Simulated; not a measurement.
# Se4Na6Au2, r2SCAN with spin-orbit coupling: a self-consistent calculation at fixed positions

Program: an electronic-structure code (development build), plane waves with its own PAW datasets. The cell is a known structure type with other elements put in, at an estimated volume. It was generated, and needn't be a real material.

## Input

Lengths are in Å, energies in eV and positions fractional. Keys for the starting density, mixing and convergence are left out.

```yaml
crystal:
  lattice:
    - [3.892963, 2.247603, 5.676107]
    - [-3.892963, 2.247603, 5.676107]
    - [0.0, -4.495206, 5.676107]
  atoms:
    - { symbol: Se, position: [0.138, 0.138, 0.138] }
    - { symbol: Se, position: [0.362, 0.362, 0.362] }
    - { symbol: Se, position: [0.862, 0.862, 0.862] }
    - { symbol: Se, position: [0.638, 0.638, 0.638] }
    - { symbol: Na, position: [0.97, 0.53, 0.25] }
    - { symbol: Na, position: [0.25, 0.97, 0.53] }
    - { symbol: Na, position: [0.53, 0.25, 0.97] }
    - { symbol: Na, position: [0.03, 0.47, 0.75] }
    - { symbol: Na, position: [0.75, 0.03, 0.47] }
    - { symbol: Na, position: [0.47, 0.75, 0.03] }
    - { symbol: Au, position: [0.0, 0.0, 0.0] }
    - { symbol: Au, position: [0.5, 0.5, 0.5] }
kpoints:
  mp_grid: { grid: [3, 3, 3], shift: [0.5, 0.5, 0.5] }
magnetization:
  noncollinear: true
  spin_orbit: true
scf:
  occupations: { method: fermi_dirac }
hamiltonian:
  pseudopotentials: { kind: paw_fr }
  xc: r2scan
basis:
  ecutwfc: 500
```

## Result

- Free energy: -57119.9055 eV per cell, -4759.9921 eV per atom (its zero depends on the PAW datasets)
- Energy extrapolated to zero smearing: -57119.9055 eV per cell
- Valence electrons: 156
- k-points at the start of the run: 6
- Spin: spinor wavefunctions, with every site's spin moment under 0.01 μB

Electrons near each atom are the smooth valence density's integral over a sphere (radii in Å: Se 1.40, Na 1.40, Au 1.40). The spheres may overlap, only waves up to 11 Å⁻¹ are summed, and the values aren't ionic charges.

| Atom | Electrons |
|---|---|
| Se 1 | 15.21 |
| Se 2 | 15.21 |
| Se 3 | 15.21 |
| Se 4 | 15.21 |
| Na 5 | 8.26 |
| Na 6 | 8.26 |
| Na 7 | 8.26 |
| Na 8 | 8.26 |
| Na 9 | 8.26 |
| Na 10 | 8.26 |
| Au 11 | 18.03 |
| Au 12 | 18.03 |

Long-wave Fourier components of the smooth valence density, as the integral over the cell of the density times exp(-iG·r), in electrons:

| h k l | d, Å | Re | Im |
|---|---|---|---|
| 0 1 1 | 5.286 | 13.2 | 0.00 |
| 1 0 1 | 5.286 | 13.2 | 0.00 |
| 1 1 0 | 5.286 | 13.2 | 0.00 |
| 1 0 -1 | 3.893 | 59.7 | 0.00 |
| 1 -1 0 | 3.893 | 59.7 | 0.00 |
| 0 1 -1 | 3.893 | 59.7 | 0.00 |
| 1 2 1 | 3.600 | -10.5 | 0.00 |
| 2 1 1 | 3.600 | -10.5 | 0.00 |
| 1 1 2 | 3.600 | -10.5 | 0.00 |
| 0 2 1 | 3.210 | -31.9 | 0.00 |
| 1 2 0 | 3.210 | 31.9 | 0.00 |
| 2 0 1 | 3.210 | 31.9 | 0.00 |
| 2 1 0 | 3.210 | -31.9 | 0.00 |
| 0 1 2 | 3.210 | 31.9 | 0.00 |

This state isn't known to be the ground state.
